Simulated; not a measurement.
# Sr2Mo2O8, r2SCAN: a self-consistent calculation at fixed positions

Program: an electronic-structure code (development build), plane waves with its own PAW datasets. The cell is a known structure type with other elements put in, at an estimated volume. It was generated, and needn't be a real material.

## Input

Lengths are in Å, energies in eV and positions fractional. Keys for the starting density, mixing and convergence are left out.

```yaml
crystal:
  lattice:
    - [0.0, 5.421732, 0.0]
    - [5.421732, 0.0, 0.0]
    - [2.710866, 2.710866, -6.22729]
  atoms:
    - { symbol: Sr, position: [0.875, 0.625, 0.75] }
    - { symbol: Sr, position: [0.125, 0.375, 0.25] }
    - { symbol: Mo, position: [0.375, 0.125, 0.75] }
    - { symbol: Mo, position: [0.625, 0.875, 0.25] }
    - { symbol: O, position: [0.18532, 0.27827, 0.90008] }
    - { symbol: O, position: [0.77827, 0.9146, 0.40008] }
    - { symbol: O, position: [0.4146, 0.82165, 0.90008] }
    - { symbol: O, position: [0.32165, 0.68532, 0.40008] }
    - { symbol: O, position: [0.81468, 0.72173, 0.09992] }
    - { symbol: O, position: [0.22173, 0.0854, 0.59992] }
    - { symbol: O, position: [0.5854, 0.17835, 0.09992] }
    - { symbol: O, position: [0.67835, 0.31468, 0.59992] }
kpoints:
  mp_grid: { grid: [4, 4, 3], shift: [0.0, 0.0, 0.5] }
magnetization:
  spin_polarized: false
scf:
  occupations: { method: fermi_dirac, width: 0.0731 }
  lower_state_search: "off"
hamiltonian:
  pseudopotentials: { kind: paw }
  xc: r2scan
basis:
  ecutwfc: 500
```

## Result

- Free energy: -21603.9855 eV per cell, -1800.3321 eV per atom (its zero depends on the PAW datasets)
- Energy extrapolated to zero smearing: -21603.9855 eV per cell
- Valence electrons: 96
- k-points at the start of the run: 26
- Spin: not polarised

Electrons near each atom are the smooth valence density's integral over a sphere (radii in Å: Sr 1.40, Mo 1.40, O 0.95). The spheres may overlap, only waves up to 11 Å⁻¹ are summed, and the values aren't ionic charges.

| Atom | Electrons |
|---|---|
| Sr 1 | 7.94 |
| Sr 2 | 7.94 |
| Mo 3 | 15.78 |
| Mo 4 | 15.78 |
| O 5 | 5.90 |
| O 6 | 5.90 |
| O 7 | 5.90 |
| O 8 | 5.90 |
| O 9 | 5.90 |
| O 10 | 5.90 |
| O 11 | 5.90 |
| O 12 | 5.90 |

Long-wave Fourier components of the smooth valence density, as its integral over the cell times exp(-iG·r), in electrons:

| h k l | d, Å | Re | Im |
|---|---|---|---|
| 0 1 0 | 4.971 | 13.1 | 0.00 |
| 0 1 1 | 4.971 | 13.1 | 0.00 |
| 1 0 0 | 4.971 | -13.1 | 0.00 |
| 1 0 1 | 4.971 | 13.1 | 0.00 |
| 0 1 2 | 3.296 | -14.5 | 0.00 |
| 0 1 -1 | 3.296 | -14.5 | 0.00 |
| 1 0 2 | 3.296 | 14.5 | 0.00 |
| 1 0 -1 | 3.296 | -14.5 | 0.00 |
| 1 1 0 | 3.265 | -28.6 | 0.00 |
| 1 1 2 | 3.265 | 28.6 | 0.00 |
| 1 -1 1 | 3.265 | 28.6 | 0.00 |
| 1 -1 -1 | 3.265 | -28.6 | 0.00 |
| 0 0 2 | 3.114 | -13.7 | 0.00 |
| 0 2 1 | 2.711 | 7.67 | 0.00 |

This state isn't known to be the ground state.
